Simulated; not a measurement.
# Tb2Si4Pd4, PBE: a self-consistent calculation at fixed positions

Program: an electronic-structure code (development build), plane waves with its own PAW datasets. The cell is strained, with displaced atoms. It was generated, and needn't be a real material.

## Input

Lengths are in Å, energies in eV and positions fractional. Keys for the starting density, mixing and convergence are left out.

```yaml
crystal:
  lattice:
    - [-2.013754, 2.103263, 4.790551]
    - [4.171139, 0.030527, 0.047354]
    - [2.074809, 6.293676, -4.758242]
  atoms:
    - { symbol: Tb, position: [0.018064, 0.964548, 0.006169] }
    - { symbol: Tb, position: [0.529355, 0.073731, 0.461787] }
    - { symbol: Si, position: [0.099458, 0.416846, 0.309794] }
    - { symbol: Si, position: [0.602208, 0.374056, 0.766396] }
    - { symbol: Si, position: [0.394256, 0.66351, 0.168736] }
    - { symbol: Si, position: [0.943744, 0.605884, 0.70821] }
    - { symbol: Pd, position: [0.12979, 0.244652, 0.60334] }
    - { symbol: Pd, position: [0.653011, 0.249766, 0.141387] }
    - { symbol: Pd, position: [0.404565, 0.713977, 0.913583] }
    - { symbol: Pd, position: [0.915585, 0.715741, 0.427891] }
kpoints:
  mp_grid: { grid: [4, 5, 3], shift: [0.5, 0.5, 0.0] }
magnetization:
  spin_polarized: false
scf:
  occupations: { method: fermi_dirac }
  lower_state_search: "off"
hamiltonian:
  pseudopotentials: { kind: paw }
  xc: pbe
basis:
  ecutwfc: 420
```

## Result

- Free energy: -50316.7885 eV per cell, -5031.6788 eV per atom (its zero depends on the PAW datasets)
- Energy extrapolated to zero smearing: -50315.9424 eV per cell
- Valence electrons: 126
- k-points at the start of the run: 30
- Spin: not polarised

Electrons near each atom are the smooth valence density's integral over a sphere (radii in Å: Tb 1.40, Si 1.40, Pd 1.40). The spheres may overlap, only waves up to 11 Å⁻¹ are summed, and the values aren't ionic charges.

| Atom | Electrons |
|---|---|
| Tb 1 | 16.92 |
| Tb 2 | 16.96 |
| Si 3 | 4.03 |
| Si 4 | 3.69 |
| Si 5 | 4.39 |
| Si 6 | 4.18 |
| Pd 7 | 17.64 |
| Pd 8 | 17.51 |
| Pd 9 | 17.62 |
| Pd 10 | 17.70 |

Long-wave Fourier components of the smooth valence density, as its integral over the cell times exp(-iG·r), in electrons:

| h k l | d, Å | Re | Im |
|---|---|---|---|
| 0 0 1 | 7.673 | -3.12 | -5.82 |
| 1 0 0 | 5.112 | 2.90 | 0.91 |
| 1 0 -1 | 4.805 | -28.2 | -6.29 |
| 0 1 0 | 3.858 | 14.6 | -3.25 |
| 1 0 1 | 3.858 | 10.5 | 1.47 |
| 0 0 2 | 3.836 | 35.7 | 0.64 |
| 1 -1 -1 | 3.794 | 20.9 | -3.21 |
| 0 1 1 | 3.704 | -2.50 | 7.35 |
| 1 -1 0 | 3.634 | -3.57 | -7.06 |
| 1 0 -2 | 3.485 | 5.72 | 4.17 |
| 0 1 -1 | 3.237 | 4.99 | 13.6 |
| 1 -1 -2 | 3.207 | 5.54 | 1.54 |
| 0 1 2 | 2.980 | -16.9 | 8.99 |
| 1 -1 1 | 2.937 | -15.0 | 19.6 |

This state isn't known to be the ground state.
